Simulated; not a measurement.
# PrAg2Si2, r2SCAN: a self-consistent calculation at fixed positions

Program: an electronic-structure code (development build), plane waves with its own PAW datasets. The cell matches entry 1509706 of the Crystallography Open Database, at 0.986 times its volume per atom.

## Input

Lengths are in Å, energies in eV and positions fractional. Keys for the starting density, mixing and convergence are left out.

```yaml
crystal:
  lattice:
    - [0.0, 4.215534, 0.0]
    - [4.215534, 0.0, 0.0]
    - [2.107767, 2.107767, -5.315455]
  atoms:
    - { symbol: Pr, position: [0.0, 0.0, 0.0] }
    - { symbol: Ag, position: [0.75, 0.25, 0.5] }
    - { symbol: Ag, position: [0.25, 0.75, 0.5] }
    - { symbol: Si, position: [0.378, 0.378, 0.244] }
    - { symbol: Si, position: [0.622, 0.622, 0.756] }
kpoints:
  mp_grid: { grid: [5, 5, 4], shift: [0.0, 0.0, 0.0] }
magnetization:
  spin_polarized: false
scf:
  occupations: { method: fermi_dirac }
  lower_state_search: standard
hamiltonian:
  pseudopotentials: { kind: paw }
  xc: r2scan
basis:
  ecutwfc: 500
```

## Result

- Free energy: -23435.2756 eV per cell, -4687.0551 eV per atom (its zero depends on the PAW datasets)
- Energy extrapolated to zero smearing: -23435.1058 eV per cell
- Valence electrons: 59
- k-points at the start of the run: 33
- Spin: not polarised

Electrons near each atom are the smooth valence density's integral over a sphere (radii in Å: Pr 1.40, Ag 1.40, Si 1.40). The spheres may overlap, only waves up to 11 Å⁻¹ are summed, and the values aren't ionic charges.

| Atom | Electrons |
|---|---|
| Pr 1 | 10.36 |
| Ag 2 | 18.39 |
| Ag 3 | 18.39 |
| Si 4 | 3.49 |
| Si 5 | 3.49 |

Long-wave Fourier components of the smooth valence density, as its integral over the cell times exp(-iG·r), in electrons:

| h k l | d, Å | Re | Im |
|---|---|---|---|
| 0 0 1 | 5.316 | -23.2 | 0.00 |
| 0 1 0 | 3.919 | 4.82 | 0.00 |
| 0 1 1 | 3.919 | 4.82 | 0.00 |
| 1 0 0 | 3.919 | 4.82 | 0.00 |
| 1 0 1 | 3.919 | 4.82 | 0.00 |
| 1 1 1 | 2.981 | -17.6 | 0.00 |
| 1 -1 0 | 2.981 | -17.6 | 0.00 |
| 0 1 2 | 2.713 | 5.76 | 0.00 |
| 0 1 -1 | 2.713 | 5.76 | 0.00 |
| 1 0 2 | 2.713 | 5.76 | 0.00 |
| 1 0 -1 | 2.713 | 5.76 | 0.00 |
| 0 0 2 | 2.658 | 26.0 | 0.00 |
| 1 1 0 | 2.600 | 26.9 | 0.00 |
| 1 1 2 | 2.600 | 26.9 | 0.00 |

This state isn't known to be the ground state.
